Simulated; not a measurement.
# C2H6, PBEsol: a self-consistent calculation at fixed positions

Program: an electronic-structure code (development build), plane waves with its own PAW datasets. The system is an isolated atom, molecule or cluster in a periodic box.

## Input

Lengths are in Å, energies in eV and positions fractional. Keys for the starting density, mixing and convergence are left out.

```yaml
crystal:
  lattice:
    - [10.895968, 0.0, 0.0]
    - [0.0, 10.59871, 0.0]
    - [0.0, 0.0, 10.867564]
  atoms:
    - { symbol: C, position: [0.552557227, 0.535690857, 0.462070009] }
    - { symbol: C, position: [0.450749509, 0.473722525, 0.535093246] }
    - { symbol: H, position: [0.631165025, 0.475251902, 0.460495477] }
    - { symbol: H, position: [0.577716224, 0.620820446, 0.502506937] }
    - { symbol: H, position: [0.523504438, 0.551688604, 0.369798976] }
    - { symbol: H, position: [0.475406988, 0.474982939, 0.630201024] }
    - { symbol: H, position: [0.368834975, 0.52524023, 0.52129736] }
    - { symbol: H, position: [0.437124818, 0.379179554, 0.50575091] }
kpoints:
  mp_grid: { grid: [1, 1, 1], shift: [0.0, 0.0, 0.0] }
magnetization:
  spin_polarized: false
scf:
  occupations: { method: fixed }
  lower_state_search: "off"
hamiltonian:
  pseudopotentials: { kind: paw }
  xc: pbesol
basis:
  ecutwfc: 420
```

## Result

- Free energy: -588.5979 eV per cell, -73.5747 eV per atom (its zero depends on the PAW datasets)
- Valence electrons: 14
- k-points at the start of the run: 1
- Spin: not polarised

Electrons near each atom are the smooth valence density's integral over a sphere (radii in Å: C 1.06, H 0.66). The spheres may overlap, only waves up to 11 Å⁻¹ are summed, and the values aren't ionic charges.

| Atom | Electrons |
|---|---|
| C 1 | 4.75 |
| C 2 | 4.74 |
| H 3 | 0.90 |
| H 4 | 0.94 |
| H 5 | 0.91 |
| H 6 | 0.90 |
| H 7 | 0.92 |
| H 8 | 0.91 |

Long-wave Fourier components of the smooth valence density, as its integral over the cell times exp(-iG·r), in electrons:

| h k l | d, Å | Re | Im |
|---|---|---|---|
| 1 0 0 | 10.896 | -12.3 | 0.15 |
| 0 0 1 | 10.868 | -12.6 | -0.12 |
| 0 1 0 | 10.599 | -12.7 | 0.38 |
| 1 0 1 | 7.695 | 12.1 | -0.04 |
| 1 0 -1 | 7.695 | 10.0 | -0.21 |
| 1 1 0 | 7.597 | 10.3 | -0.43 |
| 1 -1 0 | 7.597 | 12.0 | 0.22 |
| 0 1 1 | 7.588 | 12.1 | -0.22 |
| 0 1 -1 | 7.588 | 10.8 | -0.41 |
| 1 1 1 | 6.227 | -10.7 | 0.31 |
| 1 1 -1 | 6.227 | -7.64 | 0.39 |
| 1 -1 1 | 6.227 | -11.2 | -0.26 |
| 1 -1 -1 | 6.227 | -10.4 | -0.11 |
| 2 0 0 | 5.448 | 8.11 | -0.20 |

This state isn't known to be the ground state.
